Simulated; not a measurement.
# N2Nb2Cr2, HSE06: a self-consistent calculation at fixed positions

Program: an electronic-structure code (development build), plane waves with its own PAW datasets. The cell is strained, with displaced atoms. It was generated, and needn't be a real material.

## Input

Lengths are in Å, energies in eV and positions fractional. Keys for the starting density, mixing and convergence are left out.

```yaml
crystal:
  lattice:
    - [2.963786, 0.001318, 0.023411]
    - [0.001318, 2.960729, -0.038962]
    - [0.056975, -0.09482, 7.120437]
  atoms:
    - { symbol: "N", position: [0.996172, 0.49314, 0.349259], spin: 0.0 }
    - { symbol: "N", position: [0.495155, 0.999659, 0.654603], spin: 0.0 }
    - { symbol: Nb, position: [0.005663, 0.506587, 0.670482], spin: 1.0 }
    - { symbol: Nb, position: [0.502067, 0.990709, 0.331839], spin: 1.0 }
    - { symbol: Cr, position: [4.0e-06, 0.485376, 0.086702], spin: 3.0 }
    - { symbol: Cr, position: [0.515178, 0.995902, 0.912874], spin: 3.0 }
kpoints:
  mp_grid: { grid: [6, 6, 3], shift: [0, 0, 0] }
magnetization:
  spin_polarized: true
scf:
  occupations: { method: fermi_dirac, width: 0.031 }
hamiltonian:
  pseudopotentials: { kind: paw }
  xc: hse06
basis:
  ecutwfc: 420
```

## Result

- Free energy: -16632.6989 eV per cell, -2772.1165 eV per atom (its zero depends on the PAW datasets)
- Energy extrapolated to zero smearing: -16632.6951 eV per cell
- Valence electrons: 64
- k-points at the start of the run: 56
- Spin: collinear
- Total spin moment of the cell: about 0.1 μB

Electrons near each atom are the smooth valence density's integral over a sphere (radii in Å: N 1.02, Nb 1.40, Cr 1.40). The spheres may overlap, only waves up to 11 Å⁻¹ are summed, and the values aren't ionic charges. The spin moments are the program's own, from other spheres that don't overlap.

| Atom | Electrons | Spin moment, μB |
|---|---|---|
| N 1 | 5.33 | 0.02 |
| N 2 | 5.35 | -0.02 |
| Nb 3 | 12.03 | 0.25 |
| Nb 4 | 12.00 | -0.22 |
| Cr 5 | 14.29 | 1.64 |
| Cr 6 | 14.36 | -1.58 |

Long-wave Fourier components of the smooth valence density, as the integral over the cell of the density times exp(-iG·r), in electrons:

| h k l | d, Å | Re | Im |
|---|---|---|---|
| 0 0 1 | 7.118 | 5.75 | 0.18 |
| 0 0 2 | 3.559 | -1.48 | 0.21 |
| 1 0 0 | 2.963 | 0.05 | 0.73 |
| 0 1 0 | 2.960 | 0.03 | -0.07 |
| 0 1 -1 | 2.759 | 0.58 | -4.33 |
| 1 0 1 | 2.751 | 0.03 | -2.81 |
| 1 0 -1 | 2.720 | 0.09 | 4.42 |
| 0 1 1 | 2.708 | -0.56 | 2.94 |
| 0 0 3 | 2.373 | 14.0 | -0.41 |
| 0 1 -2 | 2.306 | 0.73 | -17.0 |
| 1 0 2 | 2.295 | -0.93 | -16.0 |
| 1 0 -2 | 2.260 | 1.01 | 16.5 |
| 0 1 2 | 2.247 | -0.76 | 15.6 |
| 1 1 0 | 2.095 | -26.3 | -0.25 |

This state isn't known to be the ground state. A hybrid can settle in a wrong state on a partly filled d or f shell, so these values are doubtful.
